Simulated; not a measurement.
# Y2B11Si, PBE: a self-consistent calculation at fixed positions

Program: an electronic-structure code (development build), plane waves with its own PAW datasets. The cell is a crystal's, with a point defect. It was generated, and needn't be a real material.

## Input

Lengths are in Å, energies in eV and positions fractional. Keys for the starting density, mixing and convergence are left out.

```yaml
crystal:
  lattice:
    - [8.407597, -0.137241, -0.00069]
    - [-0.06862, 4.039496, 0.01284]
    - [-0.000345, 0.01284, 4.067258]
  atoms:
    - { symbol: "Y", position: [0.970575, 0.978847, 0.029149] }
    - { symbol: "Y", position: [0.488339, 0.009208, 0.992554] }
    - { symbol: B, position: [0.228857, 0.515645, 0.198658] }
    - { symbol: B, position: [0.750753, 0.534271, 0.259545] }
    - { symbol: B, position: [0.256996, 0.528047, 0.725198] }
    - { symbol: B, position: [0.747914, 0.45696, 0.77353] }
    - { symbol: B, position: [0.104492, 0.498269, 0.469427] }
    - { symbol: B, position: [0.590592, 0.51418, 0.49156] }
    - { symbol: B, position: [0.378361, 0.517085, 0.45094] }
    - { symbol: B, position: [0.898931, 0.533215, 0.50415] }
    - { symbol: Si, position: [0.264075, 0.214058, 0.494127] }
    - { symbol: B, position: [0.78104, 0.180281, 0.441923] }
    - { symbol: B, position: [0.238532, 0.753926, 0.470345] }
    - { symbol: B, position: [0.728595, 0.765383, 0.510762] }
kpoints:
  mp_grid: { grid: [2, 5, 5], shift: [0.0, 0.5, 0.0] }
magnetization:
  spin_polarized: false
scf:
  occupations: { method: gaussian, width: 0.0208 }
  lower_state_search: "off"
hamiltonian:
  pseudopotentials: { kind: paw }
  xc: pbe
basis:
  ecutwfc: 420
```

## Result

- Free energy: -10037.5749 eV per cell, -716.9696 eV per atom (its zero depends on the PAW datasets)
- Energy extrapolated to zero smearing: -10037.5748 eV per cell
- Valence electrons: 59
- k-points at the start of the run: 26
- Spin: not polarised

Electrons near each atom are the smooth valence density's integral over a sphere (radii in Å: Y 1.40, B 1.15, Si 1.40). The spheres may overlap, only waves up to 11 Å⁻¹ are summed, and the values aren't ionic charges.

| Atom | Electrons |
|---|---|
| Y 1 | 8.87 |
| Y 2 | 8.82 |
| B 3 | 4.22 |
| B 4 | 4.16 |
| B 5 | 4.51 |
| B 6 | 3.47 |
| B 7 | 4.20 |
| B 8 | 3.58 |
| B 9 | 4.46 |
| B 10 | 3.73 |
| Si 11 | 6.16 |
| B 12 | 3.48 |
| B 13 | 4.82 |
| B 14 | 4.24 |

Long-wave Fourier components of the smooth valence density, as its integral over the cell times exp(-iG·r), in electrons:

| h k l | d, Å | Re | Im |
|---|---|---|---|
| 1 0 0 | 8.404 | 0.23 | -0.09 |
| 2 0 0 | 4.202 | -0.66 | 3.77 |
| 0 0 1 | 4.067 | -1.77 | -3.08 |
| 0 1 0 | 4.038 | -0.64 | 2.02 |
| 1 -1 0 | 3.688 | -0.37 | 0.82 |
| 1 0 -1 | 3.661 | -0.15 | 2.78 |
| 1 0 1 | 3.661 | -0.33 | -0.70 |
| 1 1 0 | 3.593 | -0.04 | 2.73 |
| 2 -1 0 | 2.961 | 12.4 | 3.47 |
| 2 0 -1 | 2.922 | 12.8 | 2.37 |
| 2 0 1 | 2.922 | 13.1 | 2.11 |
| 0 1 1 | 2.875 | 14.3 | -1.03 |
| 2 1 0 | 2.864 | 13.3 | 2.40 |
| 0 1 -1 | 2.857 | 13.4 | -0.69 |

This state isn't known to be the ground state.
